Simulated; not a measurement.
# Sn2Li2Pd4, revPBE: a self-consistent calculation at fixed positions

Program: an electronic-structure code (development build), plane waves with its own PAW datasets. The cell is a slab in vacuum. It was generated, and needn't be a real material.

## Input

Lengths are in Å, energies in eV and positions fractional. Keys for the starting density, mixing and convergence are left out.

```yaml
crystal:
  lattice:
    - [4.330517, 0.0, 0.0]
    - [2.155261, -3.854372, 0.0]
    - [0.0, 0.0, 23.44154922]
  atoms:
    - { symbol: Sn, position: [0.328572, 0.32873, 0.48103493] }
    - { symbol: Sn, position: [0.606173, 0.63701, 0.63739598] }
    - { symbol: Li, position: [0.699579, 0.624058, 0.41472858] }
    - { symbol: Li, position: [0.006257, 0.987541, 0.56434299] }
    - { symbol: Pd, position: [0.293203, 0.250896, 0.36260402] }
    - { symbol: Pd, position: [0.620742, 0.608257, 0.52198681] }
    - { symbol: Pd, position: [0.884087, 0.005561, 0.42983529] }
    - { symbol: Pd, position: [0.297645, 0.284647, 0.60580214] }
kpoints:
  mp_grid: { grid: [5, 5, 1], shift: [0.5, 0.0, 0.0] }
magnetization:
  spin_polarized: false
scf:
  occupations: { method: fermi_dirac }
  lower_state_search: "off"
hamiltonian:
  pseudopotentials: { kind: paw }
  xc: revpbe
efield:
  axis: 3
  dipole_correction: true
basis:
  ecutwfc: 420
```

## Result

- Free energy: -40385.2458 eV per cell, -5048.1557 eV per atom (its zero depends on the PAW datasets)
- Energy extrapolated to zero smearing: -40385.1788 eV per cell
- Valence electrons: 106
- k-points at the start of the run: 13
- Spin: not polarised

Electrons near each atom are the smooth valence density's integral over a sphere (radii in Å: Sn 1.40, Li 1.40, Pd 1.40). The spheres may overlap, only waves up to 11 Å⁻¹ are summed, and the values aren't ionic charges.

| Atom | Electrons |
|---|---|
| Sn 1 | 12.53 |
| Sn 2 | 12.28 |
| Li 3 | 3.28 |
| Li 4 | 2.99 |
| Pd 5 | 17.09 |
| Pd 6 | 17.47 |
| Pd 7 | 17.36 |
| Pd 8 | 17.35 |

Long-wave Fourier components of the smooth valence density, as its integral over the cell times exp(-iG·r), in electrons:

| h k l | d, Å | Re | Im |
|---|---|---|---|
| 0 0 1 | 23.442 | -87.5 | 0.81 |
| 0 0 2 | 11.721 | 43.6 | -0.60 |
| 0 0 3 | 7.814 | -0.23 | -1.03 |
| 0 0 4 | 5.860 | -21.0 | 3.72 |
| 0 0 5 | 4.688 | 16.2 | -6.52 |
| 0 0 6 | 3.907 | 2.32 | 8.02 |
| 0 1 0 | 3.854 | -10.3 | -18.6 |
| 0 1 1 | 3.803 | -0.79 | 1.92 |
| 0 1 -1 | 3.803 | 17.9 | 25.2 |
| 1 0 0 | 3.780 | -18.1 | -8.28 |
| 1 1 0 | 3.771 | -16.3 | 2.32 |
| 1 0 1 | 3.732 | 10.4 | -5.18 |
| 1 0 -1 | 3.732 | 17.8 | 13.5 |
| 1 1 1 | 3.724 | 21.7 | -1.76 |

This state isn't known to be the ground state.
